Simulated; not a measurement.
# CaF6Ti, r2SCAN +U with spin-orbit coupling: a self-consistent calculation at fixed positions

Program: an electronic-structure code (development build), plane waves with its own PAW datasets. The cell is strained, with displaced atoms. It was generated, and needn't be a real material.

## Input

Lengths are in Å, energies in eV and positions fractional. Keys for the starting density, mixing and convergence are left out.

```yaml
crystal:
  lattice:
    - [2.87553, 1.641462, 4.653509]
    - [-2.830784, 1.618133, 4.634356]
    - [-2.87336, -5.020746, 0.032737]
  atoms:
    - { symbol: Ca, position: [0.016955, 0.483911, 0.497698] }
    - { symbol: F, position: [0.461078, 0.728431, 0.239727] }
    - { symbol: F, position: [0.955489, 0.234399, 0.714929] }
    - { symbol: F, position: [0.973391, 0.240401, 0.23904] }
    - { symbol: F, position: [0.526188, 0.270119, 0.77671] }
    - { symbol: F, position: [0.031771, 0.762268, 0.756577] }
    - { symbol: F, position: [0.045419, 0.758924, 0.279264] }
    - { symbol: Ti, position: [0.983874, 0.025446, 0.993497], spin: 1, spin_axis: [-0.4967, -0.8679, 0.00566] }
kpoints:
  mp_grid: { grid: [5, 4, 4], shift: [0.5, 0.0, 0.0] }
magnetization:
  noncollinear: true
  spin_orbit: true
scf:
  occupations: { method: fermi_dirac }
hamiltonian:
  pseudopotentials: { kind: paw_fr }
  xc: r2scan
  hubbard:
    projectors: all-electron-ortho-atomic
    sites: [{ species: Ti, l: d, u_eff: 4.86 }]
basis:
  ecutwfc: 500
```

## Result

- Free energy: -9191.8471 eV per cell, -1148.9809 eV per atom (its zero depends on the PAW datasets)
- Energy extrapolated to zero smearing: -9191.8471 eV per cell
- Valence electrons: 64
- k-points at the start of the run: 80
- Spin: spinor wavefunctions, with every site's spin moment under 0.01 μB

Electrons near each atom are the smooth valence density's integral over a sphere (radii in Å: Ca 1.40, F 0.96, Ti 1.40). The spheres may overlap, only waves up to 11 Å⁻¹ are summed, and the values aren't ionic charges.

| Atom | Electrons |
|---|---|
| Ca 1 | 8.88 |
| F 2 | 6.75 |
| F 3 | 6.78 |
| F 4 | 6.80 |
| F 5 | 6.80 |
| F 6 | 6.74 |
| F 7 | 6.76 |
| Ti 8 | 11.56 |

Eigenvalues of the Hubbard occupation matrices (spin and orbital together):

- Ti 8 3d: 0.12 0.12 0.12 0.12 0.13 0.13 0.25 0.25 0.25 0.25

Long-wave Fourier components of the smooth valence density, as its integral over the cell times exp(-iG·r), in electrons:

| h k l | d, Å | Re | Im |
|---|---|---|---|
| 0 0 1 | 4.740 | 1.09 | 0.12 |
| 1 0 -1 | 4.684 | 2.04 | 1.49 |
| 1 1 0 | 4.657 | 13.6 | -0.23 |
| 0 1 0 | 4.637 | 1.60 | -1.99 |
| 1 0 0 | 4.061 | 27.1 | -0.62 |
| 0 1 1 | 4.058 | 26.7 | -0.36 |
| 1 1 -1 | 4.038 | 27.1 | -0.25 |
| 1 0 -2 | 2.892 | 1.26 | 1.82 |
| 1 1 1 | 2.888 | 1.34 | 0.45 |
| 0 1 -1 | 2.872 | 1.25 | -1.74 |
| 2 1 -1 | 2.856 | 2.62 | -2.52 |
| 1 -1 -1 | 2.853 | 1.06 | -0.89 |
| 1 2 0 | 2.833 | 1.57 | -0.51 |
| 0 1 2 | 2.470 | -1.59 | -1.69 |

This state isn't known to be the ground state.
